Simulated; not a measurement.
# Pt5AsTa, PBE: a self-consistent calculation at fixed positions

Program: an electronic-structure code (development build), plane waves with its own PAW datasets. The cell is a known structure type with other elements put in, then strained and with its atoms displaced. It was generated, and needn't be a real material.

## Input

Lengths are in Å, energies in eV and positions fractional. Keys for the starting density, mixing and convergence are left out.

```yaml
crystal:
  lattice:
    - [4.063842, 0.043937, -0.044581]
    - [0.043937, 4.07062, 0.014776]
    - [-0.080433, 0.026659, 7.525276]
  atoms:
    - { symbol: Pt, position: [0.99753, 0.489268, 0.263304] }
    - { symbol: Pt, position: [0.488226, 0.989304, 0.292686] }
    - { symbol: Pt, position: [0.013266, 0.498136, 0.721078] }
    - { symbol: Pt, position: [0.480982, 0.007882, 0.712085] }
    - { symbol: Pt, position: [0.002789, 0.002188, 0.994265] }
    - { symbol: As, position: [0.006509, 0.006175, 0.504159] }
    - { symbol: Ta, position: [0.499108, 0.504519, 0.007497] }
kpoints:
  mp_grid: { grid: [5, 5, 3], shift: [0.5, 0.5, 0.0] }
magnetization:
  spin_polarized: false
scf:
  occupations: { method: methfessel_paxton, width: 0.0359 }
  lower_state_search: "off"
hamiltonian:
  pseudopotentials: { kind: paw }
  xc: pbe
basis:
  ecutwfc: 420
```

## Result

- Free energy: -77405.8909 eV per cell, -11057.9844 eV per atom (its zero depends on the PAW datasets)
- Energy extrapolated to zero smearing: -77405.8909 eV per cell
- Valence electrons: 118
- k-points at the start of the run: 38
- Spin: not polarised

Electrons near each atom are the smooth valence density's integral over a sphere (radii in Å: Pt 1.40, As 1.40, Ta 1.40). The spheres may overlap, only waves up to 11 Å⁻¹ are summed, and the values aren't ionic charges.

| Atom | Electrons |
|---|---|
| Pt 1 | 16.97 |
| Pt 2 | 16.94 |
| Pt 3 | 16.96 |
| Pt 4 | 16.98 |
| Pt 5 | 16.97 |
| As 6 | 14.35 |
| Ta 7 | 10.89 |

Long-wave Fourier components of the smooth valence density, as its integral over the cell times exp(-iG·r), in electrons:

| h k l | d, Å | Re | Im |
|---|---|---|---|
| 0 0 1 | 7.524 | 1.42 | 0.33 |
| 0 1 0 | 4.070 | 16.6 | -1.22 |
| 1 0 0 | 4.062 | 16.7 | -4.30 |
| 0 0 2 | 3.762 | -15.1 | -2.22 |
| 1 0 -1 | 3.608 | -5.12 | 0.09 |
| 0 1 1 | 3.591 | -8.47 | 1.84 |
| 0 1 -1 | 3.568 | -9.92 | -0.84 |
| 1 0 1 | 3.542 | -1.47 | 1.81 |
| 1 1 0 | 2.907 | -15.4 | -3.60 |
| 1 -1 0 | 2.845 | -15.0 | -0.14 |
| 1 0 -2 | 2.791 | 12.4 | 3.42 |
| 0 1 2 | 2.773 | 14.9 | 3.54 |
| 0 1 -2 | 2.752 | 15.8 | -2.90 |
| 1 0 2 | 2.731 | 11.3 | 0.09 |

This state isn't known to be the ground state.
